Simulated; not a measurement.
# Nb2Hg2Se2, PBE: a self-consistent calculation at fixed positions

Program: an electronic-structure code (development build), plane waves with its own PAW datasets. The cell is a known structure type with other elements put in, at an estimated volume. It was generated, and needn't be a real material.

## Input

Lengths are in Å, energies in eV and positions fractional. Keys for the starting density, mixing and convergence are left out.

```yaml
crystal:
  lattice:
    - [0.0, 0.0, 5.0947752]
    - [3.65860005, 0.0, 0.0]
    - [1.82930053, 6.51509874, -2.5473881]
  atoms:
    - { symbol: Nb, position: [0.6188, 0.8812, 0.2376], spin: 1, spin_axis: [0.30847, 0.4906, 0.81496] }
    - { symbol: Nb, position: [0.3812, 0.1188, 0.7624], spin: 1, spin_axis: [-0.77701, -0.11526, 0.61884] }
    - { symbol: Hg, position: [0.221, 0.5, 0.0] }
    - { symbol: Hg, position: [0.779, 0.5, 0.0] }
    - { symbol: Se, position: [0.211, 0.789, 0.422] }
    - { symbol: Se, position: [0.789, 0.211, 0.578] }
kpoints:
  mp_grid: { grid: [4, 5, 3], shift: [0.0, 0.5, 0.0] }
magnetization:
  noncollinear: true
  spin_orbit: false
scf:
  occupations: { method: gaussian, width: 0.0726 }
hamiltonian:
  pseudopotentials: { kind: paw }
  xc: pbe
basis:
  ecutwfc: 420
```

## Result

- Free energy: -47667.4795 eV per cell, -7944.5799 eV per atom (its zero depends on the PAW datasets)
- Energy extrapolated to zero smearing: -47667.4747 eV per cell
- Valence electrons: 98
- k-points at the start of the run: 31
- Spin: spinor wavefunctions, with every site's spin moment under 0.01 μB

Electrons near each atom are the smooth valence density's integral over a sphere (radii in Å: Nb 1.40, Hg 1.40, Se 1.40). The spheres may overlap, only waves up to 11 Å⁻¹ are summed, and the values aren't ionic charges.

| Atom | Electrons |
|---|---|
| Nb 1 | 11.20 |
| Nb 2 | 11.20 |
| Hg 3 | 19.12 |
| Hg 4 | 19.12 |
| Se 5 | 14.99 |
| Se 6 | 14.99 |

Long-wave Fourier components of the smooth valence density, as its integral over the cell times exp(-iG·r), in electrons:

| h k l | d, Å | Re | Im |
|---|---|---|---|
| 0 0 1 | 6.515 | 11.8 | 0.00 |
| 1 0 0 | 4.745 | -1.85 | 0.00 |
| 1 0 -1 | 4.745 | -1.85 | 0.00 |
| 0 1 0 | 3.522 | -10.6 | 0.00 |
| 0 1 1 | 3.522 | -10.6 | 0.00 |
| 1 0 -2 | 3.305 | -1.47 | 0.00 |
| 1 0 1 | 3.305 | -1.47 | 0.00 |
| 0 0 2 | 3.257 | 25.0 | 0.00 |
| 1 1 0 | 2.972 | 3.74 | 0.00 |
| 1 -1 -1 | 2.972 | 3.74 | 0.00 |
| 0 1 2 | 2.798 | -44.8 | 0.00 |
| 0 1 -1 | 2.798 | -44.8 | 0.00 |
| 1 1 1 | 2.704 | -22.9 | 0.00 |
| 1 1 -1 | 2.704 | -22.9 | 0.00 |

This state isn't known to be the ground state.
